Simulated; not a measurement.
# Fe6Sb6Sc, a composed functional: a self-consistent calculation at fixed positions

Program: an electronic-structure code (development build), plane waves with its own PAW datasets. The cell is a known structure type with other elements put in, then strained and with its atoms displaced. It was generated, and needn't be a real material.

## Input

Lengths are in Å, energies in eV and positions fractional. Keys for the starting density, mixing and convergence are left out.

```yaml
crystal:
  lattice:
    - [-0.154451, -0.119099, 5.570761]
    - [5.07021, -4.910221, 2.757793]
    - [4.86597, 4.559109, -3.017761]
  atoms:
    - { symbol: Fe, position: [0.504955, 0.745677, 0.764405] }
    - { symbol: Fe, position: [0.474778, 0.228256, 0.24621] }
    - { symbol: Sb, position: [0.354583, 0.15635, 0.825234] }
    - { symbol: Sb, position: [0.703053, 0.833572, 0.201932] }
    - { symbol: Sb, position: [0.981798, 0.344708, 0.349067] }
    - { symbol: Sb, position: [0.985156, 0.670918, 0.649668] }
    - { symbol: Sc, position: [0.041282, 0.024387, 0.039168] }
    - { symbol: Sb, position: [0.314665, 0.63112, 0.329603] }
    - { symbol: Sb, position: [0.679332, 0.304745, 0.649067] }
    - { symbol: Fe, position: [0.47452, 0.006106, 0.493217] }
    - { symbol: Fe, position: [0.030256, 0.977735, 0.51841] }
    - { symbol: Fe, position: [0.548446, 0.472291, 0.00555] }
    - { symbol: Fe, position: [0.060993, 0.511916, 0.04937] }
kpoints:
  mp_grid: { grid: [4, 3, 3], shift: [0.5, 0.5, 0.0] }
magnetization:
  spin_polarized: false
scf:
  occupations: { method: gaussian, width: 0.0182 }
  lower_state_search: "off"
hamiltonian:
  pseudopotentials: { kind: paw }
  xc: { exchange: slater, correlation: lda }
basis:
  ecutwfc: 420
```

## Result

- Free energy: -66616.0169 eV per cell, -5124.3090 eV per atom (its zero depends on the PAW datasets)
- Energy extrapolated to zero smearing: -66616.0145 eV per cell
- Valence electrons: 197
- k-points at the start of the run: 18
- Spin: not polarised

Electrons near each atom are the smooth valence density's integral over a sphere (radii in Å: Fe 1.40, Sb 1.40, Sc 1.40). The spheres may overlap, only waves up to 11 Å⁻¹ are summed, and the values aren't ionic charges.

| Atom | Electrons |
|---|---|
| Fe 1 | 15.35 |
| Fe 2 | 15.56 |
| Sb 3 | 13.09 |
| Sb 4 | 13.14 |
| Sb 5 | 13.11 |
| Sb 6 | 13.04 |
| Sc 7 | 9.35 |
| Sb 8 | 13.27 |
| Sb 9 | 13.09 |
| Fe 10 | 15.49 |
| Fe 11 | 15.58 |
| Fe 12 | 15.40 |
| Fe 13 | 15.73 |

Long-wave Fourier components of the smooth valence density, as its integral over the cell times exp(-iG·r), in electrons:

| h k l | d, Å | Re | Im |
|---|---|---|---|
| 0 1 0 | 7.060 | -2.02 | -2.97 |
| 0 0 1 | 6.547 | -9.29 | -8.21 |
| 1 0 -1 | 4.969 | -4.21 | 5.11 |
| 0 1 1 | 4.952 | -37.4 | 3.71 |
| 1 1 -1 | 4.876 | -20.8 | -5.88 |
| 1 1 0 | 4.736 | -7.40 | 5.90 |
| 1 0 0 | 4.681 | -16.7 | -5.60 |
| 0 1 -1 | 4.662 | -18.9 | -8.74 |
| 1 -1 -1 | 3.557 | 3.79 | 2.99 |
| 0 2 0 | 3.530 | 4.29 | -4.63 |
| 1 0 -2 | 3.492 | 6.79 | 11.3 |
| 1 2 0 | 3.457 | -4.38 | -8.75 |
| 1 2 -1 | 3.455 | -1.51 | -11.6 |
| 1 1 -2 | 3.406 | 1.59 | -1.11 |

This state isn't known to be the ground state.
